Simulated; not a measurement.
# Bi2Cl4Cu2S2, PBE +U: a self-consistent calculation at fixed positions

Program: an electronic-structure code (development build), plane waves with its own PAW datasets. The cell matches entry 1537244 of the Crystallography Open Database, at 1.012 times its volume per atom.

## Input

Lengths are in Å, energies in eV and positions fractional. Keys for the starting density, mixing and convergence are left out.

```yaml
crystal:
  lattice:
    - [1.9926741, 6.4193326, 0.0]
    - [1.9926741, -6.4193326, 0.0]
    - [0.0, 0.0, -8.63241081]
  atoms:
    - { symbol: Bi, position: [0.2997, 0.7003, 0.75] }
    - { symbol: Bi, position: [0.7003, 0.2997, 0.25] }
    - { symbol: Cl, position: [0.35239, 0.64761, 0.43825] }
    - { symbol: Cl, position: [0.64761, 0.35239, 0.93825] }
    - { symbol: Cl, position: [0.64761, 0.35239, 0.56175] }
    - { symbol: Cl, position: [0.35239, 0.64761, 0.06175] }
    - { symbol: Cu, position: [0.0, 0.0, 0.5] }
    - { symbol: Cu, position: [0.0, 0.0, 0.0] }
    - { symbol: S, position: [0.93727, 0.06273, 0.75] }
    - { symbol: S, position: [0.06273, 0.93727, 0.25] }
kpoints:
  mp_grid: { grid: [5, 5, 2], shift: [0.5, 0.5, 0.5] }
magnetization:
  spin_polarized: true
scf:
  occupations: { method: fermi_dirac }
hamiltonian:
  pseudopotentials: { kind: paw }
  xc: pbe
  hubbard:
    projectors: all-electron-ortho-atomic
    sites: [{ species: Cu, l: d, u_eff: 2.55 }]
    double_counting: amf
basis:
  ecutwfc: 420
```

## Result

- Free energy: -44171.3073 eV per cell, -4417.1307 eV per atom (its zero depends on the PAW datasets)
- Energy extrapolated to zero smearing: -44171.3044 eV per cell
- Valence electrons: 108
- k-points at the start of the run: 9
- Spin: collinear, with every site's spin moment under 0.01 μB

Electrons near each atom are the smooth valence density's integral over a sphere (radii in Å: Bi 1.40, Cl 1.28, Cu 1.40, S 1.32). The spheres may overlap, only waves up to 11 Å⁻¹ are summed, and the values aren't ionic charges.

| Atom | Electrons |
|---|---|
| Bi 1 | 12.59 |
| Bi 2 | 12.59 |
| Cl 3 | 6.18 |
| Cl 4 | 6.18 |
| Cl 5 | 6.18 |
| Cl 6 | 6.18 |
| Cu 7 | 18.37 |
| Cu 8 | 18.37 |
| S 9 | 5.38 |
| S 10 | 5.38 |

Long-wave Fourier components of the smooth valence density, as its integral over the cell times exp(-iG·r), in electrons:

| h k l | d, Å | Re | Im |
|---|---|---|---|
| 1 -1 0 | 6.419 | 15.4 | 0.00 |
| 1 -1 1 | 5.151 | -11.8 | 0.00 |
| 1 -1 -1 | 5.151 | 11.8 | 0.00 |
| 0 0 2 | 4.316 | 18.4 | 0.00 |
| 0 1 0 | 3.806 | 21.6 | 0.00 |
| 1 0 0 | 3.806 | 21.6 | 0.00 |
| 1 -1 2 | 3.582 | 37.9 | 0.00 |
| 1 -1 -2 | 3.582 | 37.9 | 0.00 |
| 0 1 1 | 3.483 | -9.46 | 0.00 |
| 0 1 -1 | 3.483 | 9.46 | 0.00 |
| 1 0 1 | 3.483 | 9.46 | 0.00 |
| 1 0 -1 | 3.483 | -9.46 | 0.00 |
| 2 -2 0 | 3.210 | 22.3 | 0.00 |
| 2 -2 1 | 3.008 | 6.75 | 0.00 |

This state isn't known to be the ground state.
